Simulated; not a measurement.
# Cu2Sc2O4, PBEsol: a self-consistent calculation at fixed positions

Program: an electronic-structure code (development build), plane waves with its own PAW datasets. The cell matches entry 4000164 of the Crystallography Open Database, at 0.978 times its volume per atom.

## Input

Lengths are in Å, energies in eV and positions fractional. Keys for the starting density, mixing and convergence are left out.

```yaml
crystal:
  lattice:
    - [3.20388814, 0.0, 0.0]
    - [-1.60194407, 2.77465151, 0.0]
    - [0.0, 0.0, 11.32950438]
  atoms:
    - { symbol: Cu, position: [0.3333, 0.6667, 0.25] }
    - { symbol: Cu, position: [0.6666, 0.3333, 0.75] }
    - { symbol: Sc, position: [0.0, 0.0, 0.0] }
    - { symbol: Sc, position: [0.0, 0.0, 0.5] }
    - { symbol: O, position: [0.3333, 0.6667, 0.08969] }
    - { symbol: O, position: [0.6666, 0.3333, 0.58969] }
    - { symbol: O, position: [0.3333, 0.6667, 0.41031] }
    - { symbol: O, position: [0.6667, 0.3334, 0.91031] }
kpoints:
  mp_grid: { grid: [6, 6, 2], shift: [0.0, 0.0, 0.5] }
magnetization:
  spin_polarized: false
scf:
  occupations: { method: fermi_dirac }
hamiltonian:
  pseudopotentials: { kind: paw }
  xc: pbesol
basis:
  ecutwfc: 420
```

## Result

- Free energy: -19652.7312 eV per cell, -2456.5914 eV per atom (its zero depends on the PAW datasets)
- Energy extrapolated to zero smearing: -19652.7312 eV per cell
- Valence electrons: 84
- k-points at the start of the run: 36
- Spin: not polarised

Electrons near each atom are the smooth valence density's integral over a sphere (radii in Å: Cu 1.40, Sc 1.40, O 0.95). The spheres may overlap, only waves up to 11 Å⁻¹ are summed, and the values aren't ionic charges.

| Atom | Electrons |
|---|---|
| Cu 1 | 19.08 |
| Cu 2 | 19.08 |
| Sc 3 | 10.04 |
| Sc 4 | 10.04 |
| O 5 | 5.77 |
| O 6 | 5.77 |
| O 7 | 5.77 |
| O 8 | 5.77 |

Long-wave Fourier components of the smooth valence density, as its integral over the cell times exp(-iG·r), in electrons:

| h k l | d, Å | Re | Im |
|---|---|---|---|
| 0 0 2 | 5.665 | -7.18 | 0.00 |
| 0 0 4 | 2.832 | 29.6 | 0.00 |
| 0 1 0 | 2.775 | -10.8 | 0.00 |
| 1 0 0 | 2.775 | -10.8 | -0.01 |
| 1 -1 0 | 2.775 | -10.8 | -0.01 |
| 0 1 1 | 2.695 | 31.5 | 0.00 |
| 0 1 -1 | 2.695 | -31.5 | 0.00 |
| 1 0 1 | 2.695 | -31.5 | -0.01 |
| 1 0 -1 | 2.695 | 31.5 | 0.01 |
| 1 -1 1 | 2.695 | 31.5 | 0.01 |
| 1 -1 -1 | 2.695 | -31.5 | -0.01 |
| 0 1 2 | 2.492 | 20.4 | 0.00 |
| 0 1 -2 | 2.492 | 20.4 | 0.00 |
| 1 0 2 | 2.492 | 20.4 | 0.01 |

This state isn't known to be the ground state.
